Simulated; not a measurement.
# B2H4, PBE: a self-consistent calculation at fixed positions

Program: an electronic-structure code (development build), plane waves with its own PAW datasets. The cell is a known structure type with other elements put in, at an estimated volume. It was generated, and needn't be a real material.

## Input

Lengths are in Å, energies in eV and positions fractional. Keys for the starting density, mixing and convergence are left out.

```yaml
crystal:
  lattice:
    - [-2.158581, 2.158581, 1.839136]
    - [2.158581, -2.158581, 1.839136]
    - [2.158581, 2.158581, -1.839136]
  atoms:
    - { symbol: B, position: [0.25, 0.25, 0.0] }
    - { symbol: B, position: [0.75, 0.75, 0.0] }
    - { symbol: H, position: [0.6692, 0.1692, 0.8384] }
    - { symbol: H, position: [0.1692, 0.3308, 0.5] }
    - { symbol: H, position: [0.3308, 0.8308, 0.1616] }
    - { symbol: H, position: [0.8308, 0.6692, 0.5] }
kpoints:
  mp_grid: { grid: [6, 6, 6], shift: [0.5, 0.5, 0.5] }
magnetization:
  spin_polarized: false
scf:
  occupations: { method: gaussian, width: 0.2674 }
  lower_state_search: "off"
hamiltonian:
  pseudopotentials: { kind: paw }
  xc: pbe
basis:
  ecutwfc: 420
```

## Result

- Free energy: -368.7522 eV per cell, -61.4587 eV per atom (its zero depends on the PAW datasets)
- Energy extrapolated to zero smearing: -368.7332 eV per cell
- Valence electrons: 10
- k-points at the start of the run: 28
- Spin: not polarised

Electrons near each atom are the smooth valence density's integral over a sphere (radii in Å: B 1.15, H 0.66). The spheres may overlap, only waves up to 11 Å⁻¹ are summed, and the values aren't ionic charges.

| Atom | Electrons |
|---|---|
| B 1 | 2.67 |
| B 2 | 2.67 |
| H 3 | 0.56 |
| H 4 | 0.56 |
| H 5 | 0.56 |
| H 6 | 0.56 |

Long-wave Fourier components of the smooth valence density, as its integral over the cell times exp(-iG·r), in electrons:

| h k l | d, Å | Re | Im |
|---|---|---|---|
| 1 -1 0 | 3.053 | 2.03 | 0.00 |
| 0 0 1 | 3.053 | 2.03 | 0.00 |
| 1 -1 1 | 2.159 | 0.27 | 0.00 |
| 1 -1 -1 | 2.159 | 0.27 | 0.00 |
| 1 1 -1 | 1.839 | 1.05 | 0.00 |
| 1 -2 0 | 1.710 | -0.83 | 0.00 |
| 1 -2 1 | 1.710 | 0.83 | 0.00 |
| 2 -1 0 | 1.710 | 0.83 | 0.00 |
| 0 1 1 | 1.710 | 0.83 | 0.00 |
| 0 1 -2 | 1.710 | -0.83 | 0.00 |
| 1 0 1 | 1.710 | -0.83 | 0.00 |
| 1 0 -2 | 1.710 | 0.83 | 0.00 |
| 2 -1 -1 | 1.710 | -0.83 | 0.00 |
| 0 2 -1 | 1.575 | -0.19 | 0.00 |

This state isn't known to be the ground state.
